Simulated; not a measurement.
# F6Cl2, a composed functional: a self-consistent calculation at fixed positions

Program: an electronic-structure code (development build), plane waves with its own PAW datasets. The cell is a known structure type with other elements put in, at an estimated volume. It was generated, and needn't be a real material.

## Input

Lengths are in Å, energies in eV and positions fractional. Keys for the starting density, mixing and convergence are left out.

```yaml
crystal:
  lattice:
    - [2.634668, 3.62112, 0.0]
    - [2.634668, -3.62112, 0.0]
    - [0.0, 0.0, -6.56709]
  atoms:
    - { symbol: F, position: [0.1177, 0.8823, 0.032] }
    - { symbol: F, position: [0.8823, 0.1177, 0.532] }
    - { symbol: F, position: [0.5642, 0.4358, 0.7832] }
    - { symbol: F, position: [0.4358, 0.5642, 0.2832] }
    - { symbol: F, position: [0.2412, 0.7588, 0.6948] }
    - { symbol: F, position: [0.7588, 0.2412, 0.1948] }
    - { symbol: Cl, position: [0.3415, 0.6585, 0.928] }
    - { symbol: Cl, position: [0.6585, 0.3415, 0.428] }
kpoints:
  mp_grid: { grid: [3, 3, 2], shift: [0, 0, 0] }
magnetization:
  spin_polarized: false
scf:
  occupations: { method: fermi_dirac }
hamiltonian:
  pseudopotentials: { kind: paw }
  xc: { exchange: pbe, correlation: pbe, exx: { coeff: 0.331 } }
basis:
  ecutwfc: 420
```

## Result

The hybrid ran on the mesh above. Its free energy and density were then corrected to a 4×4×3 mesh, by adding the change that a PBE run showed between the two meshes.

- Free energy: -6996.3727 eV per cell, -874.5466 eV per atom (its zero depends on the PAW datasets)
- Valence electrons: 56
- k-points at the start of the run: 8
- Spin: not polarised

Electrons near each atom are the smooth valence density's integral over a sphere (radii in Å: F 0.96, Cl 1.28). The spheres may overlap, only waves up to 11 Å⁻¹ are summed, and the values aren't ionic charges.

| Atom | Electrons |
|---|---|
| F 1 | 6.67 |
| F 2 | 6.67 |
| F 3 | 6.67 |
| F 4 | 6.67 |
| F 5 | 6.66 |
| F 6 | 6.66 |
| Cl 7 | 6.47 |
| Cl 8 | 6.47 |

Long-wave Fourier components of the smooth valence density, as the integral over the cell of the density times exp(-iG·r), in electrons:

| h k l | d, Å | Re | Im |
|---|---|---|---|
| 0 1 0 | 4.261 | -6.49 | 0.00 |
| 1 0 0 | 4.261 | -6.49 | 0.00 |
| 1 -1 0 | 3.621 | -5.39 | 0.00 |
| 0 1 1 | 3.574 | -7.53 | 8.61 |
| 0 1 -1 | 3.574 | 7.53 | 8.61 |
| 1 0 1 | 3.574 | 7.53 | -8.61 |
| 1 0 -1 | 3.574 | -7.53 | -8.61 |
| 0 0 2 | 3.284 | -4.17 | -1.39 |
| 1 -1 1 | 3.171 | 4.16 | -6.56 |
| 1 -1 -1 | 3.171 | -4.16 | -6.56 |
| 1 1 0 | 2.635 | 34.4 | 0.00 |
| 0 1 2 | 2.601 | 12.9 | -9.03 |
| 0 1 -2 | 2.601 | 12.9 | 9.03 |
| 1 0 2 | 2.601 | 12.9 | -9.03 |

This state isn't known to be the ground state.
